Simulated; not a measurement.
# Fe2Se2, PBE: a self-consistent calculation at fixed positions

Program: an electronic-structure code (development build), plane waves with its own PAW datasets. The cell is a known structure type with other elements put in, at an estimated volume. It was generated, and needn't be a real material.

## Input

Lengths are in Å, energies in eV and positions fractional. Keys for the starting density, mixing and convergence are left out.

```yaml
crystal:
  lattice:
    - [2.66554563, 2.66554563, 0.0]
    - [-2.66554563, 2.66554563, 0.0]
    - [0.0, 0.0, 5.33109126]
  atoms:
    - { symbol: Fe, position: [0.0, 0.0, 0.0], spin: 4.0 }
    - { symbol: Fe, position: [0.5, 0.5, 0.5], spin: 4.0 }
    - { symbol: Se, position: [0.0, 0.0, 0.5] }
    - { symbol: Se, position: [0.5, 0.5, 0.0] }
kpoints:
  mp_grid: { grid: [5, 5, 4], shift: [0.5, 0.5, 0.5] }
magnetization:
  spin_polarized: true
scf:
  occupations: { method: fermi_dirac }
hamiltonian:
  pseudopotentials: { kind: paw }
  xc: pbe
basis:
  ecutwfc: 420
```

## Result

- Free energy: -19898.6413 eV per cell, -4974.6603 eV per atom (its zero depends on the PAW datasets)
- Energy extrapolated to zero smearing: -19898.5142 eV per cell
- Valence electrons: 64
- k-points at the start of the run: 50 (the crystal's symmetry wasn't imposed)
- Spin: collinear
- Total spin moment of the cell: about 7.1 μB

Electrons near each atom are the smooth valence density's integral over a sphere (radii in Å: Fe 1.40, Se 1.40). The spheres may overlap, only waves up to 11 Å⁻¹ are summed, and the values aren't ionic charges. The spin moments are the program's own, from other spheres that don't overlap.

| Atom | Electrons | Spin moment, μB |
|---|---|---|
| Fe 1 | 15.12 | 3.24 |
| Fe 2 | 15.12 | 3.24 |
| Se 3 | 15.11 | 0.14 |
| Se 4 | 15.11 | 0.14 |

Long-wave Fourier components of the smooth valence density, as the integral over the cell of the density times exp(-iG·r), in electrons:

| h k l | d, Å | Re | Im |
|---|---|---|---|
| 0 1 1 | 3.078 | 0.87 | 0.00 |
| 0 1 -1 | 3.078 | 0.86 | 0.00 |
| 1 0 1 | 3.078 | 0.86 | 0.00 |
| 1 0 -1 | 3.078 | 0.86 | 0.00 |
| 0 0 2 | 2.666 | 41.1 | 0.00 |
| 1 1 0 | 2.666 | 41.1 | 0.00 |
| 1 -1 0 | 2.666 | 41.1 | 0.00 |
| 0 2 0 | 1.885 | 30.6 | 0.00 |
| 1 1 2 | 1.885 | 30.6 | 0.00 |
| 1 1 -2 | 1.885 | 30.5 | 0.00 |
| 1 -1 2 | 1.885 | 30.5 | 0.00 |
| 1 -1 -2 | 1.885 | 30.6 | 0.00 |
| 2 0 0 | 1.885 | 30.5 | 0.00 |
| 0 1 3 | 1.607 | 1.07 | 0.00 |

This state isn't known to be the ground state.
